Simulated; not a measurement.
# Rh4As8, a composed functional: a self-consistent calculation at fixed positions

Program: an electronic-structure code (development build), plane waves with its own PAW datasets. The cell is a known structure type with other elements put in, then strained and with its atoms displaced. It was generated, and needn't be a real material.

## Input

Lengths are in Å, energies in eV and positions fractional. Keys for the starting density, mixing and convergence are left out.

```yaml
crystal:
  lattice:
    - [6.100375, 0.08192, -0.130695]
    - [0.082148, 6.122813, 0.073088]
    - [-2.566278, 0.035321, 5.623733]
  atoms:
    - { symbol: Rh, position: [0.279641, 0.015781, 0.299686] }
    - { symbol: Rh, position: [0.716851, 0.505081, 0.201133] }
    - { symbol: Rh, position: [0.738296, 0.991759, 0.718142] }
    - { symbol: Rh, position: [0.284297, 0.497502, 0.806193] }
    - { symbol: As, position: [0.34778, 0.355941, 0.184697] }
    - { symbol: As, position: [0.655077, 0.871389, 0.313572] }
    - { symbol: As, position: [0.672961, 0.621689, 0.845803] }
    - { symbol: As, position: [0.326069, 0.118251, 0.689396] }
    - { symbol: As, position: [0.121387, 0.619374, 0.368509] }
    - { symbol: As, position: [0.858079, 0.119703, 0.150572] }
    - { symbol: As, position: [0.834179, 0.379578, 0.635515] }
    - { symbol: As, position: [0.123176, 0.885153, 0.873181] }
kpoints:
  mp_grid: { grid: [4, 3, 3], shift: [0.0, 0.5, 0.5] }
magnetization:
  spin_polarized: false
scf:
  occupations: { method: fermi_dirac }
  lower_state_search: "off"
hamiltonian:
  pseudopotentials: { kind: paw }
  xc: { exchange: r2scan, correlation: pbesol }
basis:
  ecutwfc: 500
```

## Result

- Free energy: -64659.4051 eV per cell, -5388.2838 eV per atom (its zero depends on the PAW datasets)
- Energy extrapolated to zero smearing: -64659.3963 eV per cell
- Valence electrons: 188
- k-points at the start of the run: 19
- Spin: not polarised

Electrons near each atom are the smooth valence density's integral over a sphere (radii in Å: Rh 1.40, As 1.40). The spheres may overlap, only waves up to 11 Å⁻¹ are summed, and the values aren't ionic charges.

| Atom | Electrons |
|---|---|
| Rh 1 | 16.70 |
| Rh 2 | 16.85 |
| Rh 3 | 16.70 |
| Rh 4 | 16.56 |
| As 5 | 14.42 |
| As 6 | 14.35 |
| As 7 | 14.53 |
| As 8 | 14.26 |
| As 9 | 14.17 |
| As 10 | 14.24 |
| As 11 | 14.17 |
| As 12 | 14.42 |

Long-wave Fourier components of the smooth valence density, as the integral over the cell of the density times exp(-iG·r), in electrons:

| h k l | d, Å | Re | Im |
|---|---|---|---|
| 0 1 0 | 6.120 | 1.36 | -1.47 |
| 0 0 1 | 5.566 | 4.07 | -1.91 |
| 1 0 0 | 5.493 | -3.34 | 3.57 |
| 1 0 -1 | 5.201 | -1.81 | -1.02 |
| 0 1 1 | 4.170 | -7.93 | 1.59 |
| 1 1 0 | 4.160 | -4.32 | -0.41 |
| 0 1 -1 | 4.067 | -5.06 | 1.44 |
| 1 -1 0 | 4.019 | 10.0 | -5.97 |
| 1 1 -1 | 3.982 | 26.6 | -3.69 |
| 1 -1 -1 | 3.944 | 30.2 | -0.60 |
| 1 0 1 | 3.264 | -1.27 | 3.30 |
| 1 0 -2 | 3.081 | -11.7 | -3.13 |
| 0 2 0 | 3.060 | 44.9 | -1.70 |
| 2 0 -1 | 3.044 | 2.40 | 5.17 |

This state isn't known to be the ground state.
